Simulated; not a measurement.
# VO3Eu, B3LYP: a self-consistent calculation at fixed positions

Program: an electronic-structure code (development build), plane waves with its own PAW datasets. The cell is a known structure type with other elements put in, at an estimated volume. It was generated, and needn't be a real material.

## Input

Lengths are in Å, energies in eV and positions fractional. Keys for the starting density, mixing and convergence are left out.

```yaml
crystal:
  lattice:
    - [3.942996, 0.0, 0.0]
    - [0.0, 3.942996, 0.0]
    - [0.0, 0.0, 3.942996]
  atoms:
    - { symbol: V, position: [0.5, 0.5, 0.5], spin: 2.0 }
    - { symbol: O, position: [0.5, 0.5, 0.0], spin: 0.0 }
    - { symbol: O, position: [0.0, 0.5, 0.5], spin: 0.0 }
    - { symbol: O, position: [0.5, 0.0, 0.5], spin: 0.0 }
    - { symbol: Eu, position: [0.0, 0.0, 0.0], spin: 7.0 }
kpoints:
  mp_grid: { grid: [5, 5, 5], shift: [0, 0, 0] }
magnetization:
  spin_polarized: true
scf:
  occupations: { method: fermi_dirac }
hamiltonian:
  pseudopotentials: { kind: paw }
  xc: b3lyp
basis:
  ecutwfc: 420
```

## Result

- Free energy: -13412.8389 eV per cell, -2682.5678 eV per atom (its zero depends on the PAW datasets)
- Energy extrapolated to zero smearing: -13412.8290 eV per cell
- Valence electrons: 48
- k-points at the start of the run: 10
- Spin: collinear
- Total spin moment of the cell: about 8.0 μB

Electrons near each atom are the smooth valence density's integral over a sphere (radii in Å: V 1.40, O 0.95, Eu 1.40). The spheres may overlap, only waves up to 11 Å⁻¹ are summed, and the values aren't ionic charges. The spin moments are the program's own, from other spheres that don't overlap.

| Atom | Electrons | Spin moment, μB |
|---|---|---|
| V 1 | 12.97 | 1.02 |
| O 2 | 5.75 | -0.03 |
| O 3 | 5.75 | 0.01 |
| O 4 | 5.75 | -0.03 |
| Eu 5 | 14.69 | 6.65 |

Long-wave Fourier components of the smooth valence density, as its integral over the cell times exp(-iG·r), in electrons:

| h k l | d, Å | Re | Im |
|---|---|---|---|
| 0 0 1 | 3.943 | -2.95 | 0.00 |
| 0 1 0 | 3.943 | -2.95 | 0.00 |
| 1 0 0 | 3.943 | -2.89 | 0.00 |
| 0 1 1 | 2.788 | 12.6 | 0.00 |
| 0 1 -1 | 2.788 | 12.4 | 0.00 |
| 1 0 1 | 2.788 | 12.5 | 0.00 |
| 1 0 -1 | 2.788 | 12.5 | 0.00 |
| 1 1 0 | 2.788 | 12.5 | 0.00 |
| 1 -1 0 | 2.788 | 12.5 | 0.00 |
| 1 1 1 | 2.276 | 11.6 | 0.00 |
| 1 1 -1 | 2.276 | 11.6 | 0.00 |
| 1 -1 1 | 2.276 | 11.6 | 0.00 |
| 1 -1 -1 | 2.276 | 11.6 | 0.00 |
| 0 0 2 | 1.972 | 20.4 | 0.00 |

This state isn't known to be the ground state. A hybrid can settle in a wrong state on a partly filled d or f shell, so these values are doubtful.
